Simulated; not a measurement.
# NdSn2Pb4Ti4, r2SCAN: a self-consistent calculation at fixed positions

Program: an electronic-structure code (development build), plane waves with its own PAW datasets. The cell is a stack of two films. It was generated, and needn't be a real material.

## Input

Lengths are in Å, energies in eV and positions fractional. Keys for the starting density, mixing and convergence are left out.

```yaml
crystal:
  lattice:
    - [4.088267, -0.067745, 0.026899]
    - [-1.985463, -3.487717, 0.000782]
    - [0.105239, -0.064294, 16.335387]
  atoms:
    - { symbol: Nd, position: [0.821851, 0.874224, 0.226497] }
    - { symbol: Sn, position: [0.480442, 0.224931, 0.077266] }
    - { symbol: Sn, position: [0.1459, 0.550239, 0.073671] }
    - { symbol: Pb, position: [0.553597, 0.753499, 0.442812] }
    - { symbol: Pb, position: [0.544616, 0.729259, 0.762935] }
    - { symbol: Pb, position: [0.19756, 0.063621, 0.602827] }
    - { symbol: Pb, position: [0.207109, 0.074154, 0.924184] }
    - { symbol: Ti, position: [0.862516, 0.400816, 0.360826] }
    - { symbol: Ti, position: [0.880059, 0.410991, 0.679672] }
    - { symbol: Ti, position: [0.872522, 0.402304, 0.519894] }
    - { symbol: Ti, position: [0.863427, 0.383977, 0.843866] }
kpoints:
  mp_grid: { grid: [5, 5, 2], shift: [0.0, 0.0, 0.5] }
magnetization:
  spin_polarized: false
scf:
  occupations: { method: fermi_dirac }
  lower_state_search: standard
hamiltonian:
  pseudopotentials: { kind: paw }
  xc: r2scan
basis:
  ecutwfc: 500
```

## Result

- Free energy: -77111.2133 eV per cell, -7010.1103 eV per atom (its zero depends on the PAW datasets)
- Energy extrapolated to zero smearing: -77110.9334 eV per cell
- Valence electrons: 146
- k-points at the start of the run: 25
- Spin: not polarised

Electrons near each atom are the smooth valence density's integral over a sphere (radii in Å: Nd 1.40, Sn 1.40, Pb 1.40, Ti 1.40). The spheres may overlap, only waves up to 11 Å⁻¹ are summed, and the values aren't ionic charges.

| Atom | Electrons |
|---|---|
| Nd 1 | 11.58 |
| Sn 2 | 13.09 |
| Sn 3 | 13.01 |
| Pb 4 | 12.54 |
| Pb 5 | 12.52 |
| Pb 6 | 12.56 |
| Pb 7 | 12.39 |
| Ti 8 | 10.95 |
| Ti 9 | 11.26 |
| Ti 10 | 11.28 |
| Ti 11 | 11.14 |

Long-wave Fourier components of the smooth valence density, as its integral over the cell times exp(-iG·r), in electrons:

| h k l | d, Å | Re | Im |
|---|---|---|---|
| 0 0 1 | 16.334 | -1.83 | 10.2 |
| 0 0 2 | 8.167 | 8.44 | -6.01 |
| 0 0 3 | 5.445 | -4.36 | -14.1 |
| 0 0 4 | 4.083 | -8.58 | -8.48 |
| 1 0 0 | 3.586 | 10.8 | 11.3 |
| 0 1 0 | 3.520 | -13.5 | -10.0 |
| 1 0 1 | 3.514 | -0.18 | -16.4 |
| 1 0 -1 | 3.492 | -8.67 | -20.9 |
| 1 -1 0 | 3.484 | -15.0 | -4.30 |
| 0 1 1 | 3.446 | 10.9 | -8.27 |
| 0 1 -1 | 3.436 | -1.15 | -4.17 |
| 1 -1 1 | 3.413 | 7.46 | -11.6 |
| 1 -1 -1 | 3.403 | 1.03 | -3.81 |
| 1 0 2 | 3.302 | -15.6 | -20.6 |

This state isn't known to be the ground state.
